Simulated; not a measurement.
# TiRb2Cl6, PBE: a self-consistent calculation at fixed positions

Program: an electronic-structure code (development build), plane waves with its own PAW datasets. The cell matches entry 1010193 of the Crystallography Open Database, at 1.035 times its volume per atom.

## Input

Lengths are in Å, energies in eV and positions fractional. Keys for the starting density, mixing and convergence are left out.

```yaml
crystal:
  lattice:
    - [0.0, 5.01845176, 5.01845176]
    - [5.01845176, 0.0, 5.01845176]
    - [5.01845176, 5.01845176, 0.0]
  atoms:
    - { symbol: Ti, position: [0.0, 0.0, 0.0] }
    - { symbol: Rb, position: [0.25, 0.25, 0.25] }
    - { symbol: Rb, position: [0.75, 0.75, 0.75] }
    - { symbol: Cl, position: [0.765, 0.235, 0.235] }
    - { symbol: Cl, position: [0.235, 0.765, 0.235] }
    - { symbol: Cl, position: [0.235, 0.765, 0.765] }
    - { symbol: Cl, position: [0.765, 0.235, 0.765] }
    - { symbol: Cl, position: [0.235, 0.235, 0.765] }
    - { symbol: Cl, position: [0.765, 0.765, 0.235] }
kpoints:
  mp_grid: { grid: [3, 3, 3], shift: [0.0, 0.0, 0.0] }
magnetization:
  spin_polarized: true
scf:
  occupations: { method: fermi_dirac }
hamiltonian:
  pseudopotentials: { kind: paw }
  xc: pbe
basis:
  ecutwfc: 420
```

## Result

- Free energy: -15527.7590 eV per cell, -1725.3066 eV per atom (its zero depends on the PAW datasets)
- Energy extrapolated to zero smearing: -15527.7589 eV per cell
- Valence electrons: 72
- k-points at the start of the run: 4
- Spin: collinear, with every site's spin moment under 0.01 μB

Electrons near each atom are the smooth valence density's integral over a sphere (radii in Å: Ti 1.40, Rb 1.40, Cl 1.28). The spheres may overlap, only waves up to 11 Å⁻¹ are summed, and the values aren't ionic charges.

| Atom | Electrons |
|---|---|
| Ti 1 | 11.02 |
| Rb 2 | 7.44 |
| Rb 3 | 7.44 |
| Cl 4 | 6.23 |
| Cl 5 | 6.23 |
| Cl 6 | 6.23 |
| Cl 7 | 6.23 |
| Cl 8 | 6.23 |
| Cl 9 | 6.23 |

Long-wave Fourier components of the smooth valence density, as its integral over the cell times exp(-iG·r), in electrons:

| h k l | d, Å | Re | Im |
|---|---|---|---|
| 0 0 1 | 5.795 | 13.3 | 0.00 |
| 0 1 0 | 5.795 | 13.3 | 0.00 |
| 1 0 0 | 5.795 | 13.3 | 0.00 |
| 1 1 1 | 5.795 | 13.3 | 0.00 |
| 0 1 1 | 5.019 | 7.84 | 0.00 |
| 1 0 1 | 5.019 | 7.84 | 0.00 |
| 1 1 0 | 5.019 | 7.84 | 0.00 |
| 0 1 -1 | 3.549 | 9.70 | 0.00 |
| 1 0 -1 | 3.549 | 9.70 | 0.00 |
| 1 1 2 | 3.549 | 9.70 | 0.00 |
| 1 2 1 | 3.549 | 9.70 | 0.00 |
| 1 -1 0 | 3.549 | 9.70 | 0.00 |
| 2 1 1 | 3.549 | 9.70 | 0.00 |
| 0 1 2 | 3.026 | 6.48 | 0.00 |

This state isn't known to be the ground state.
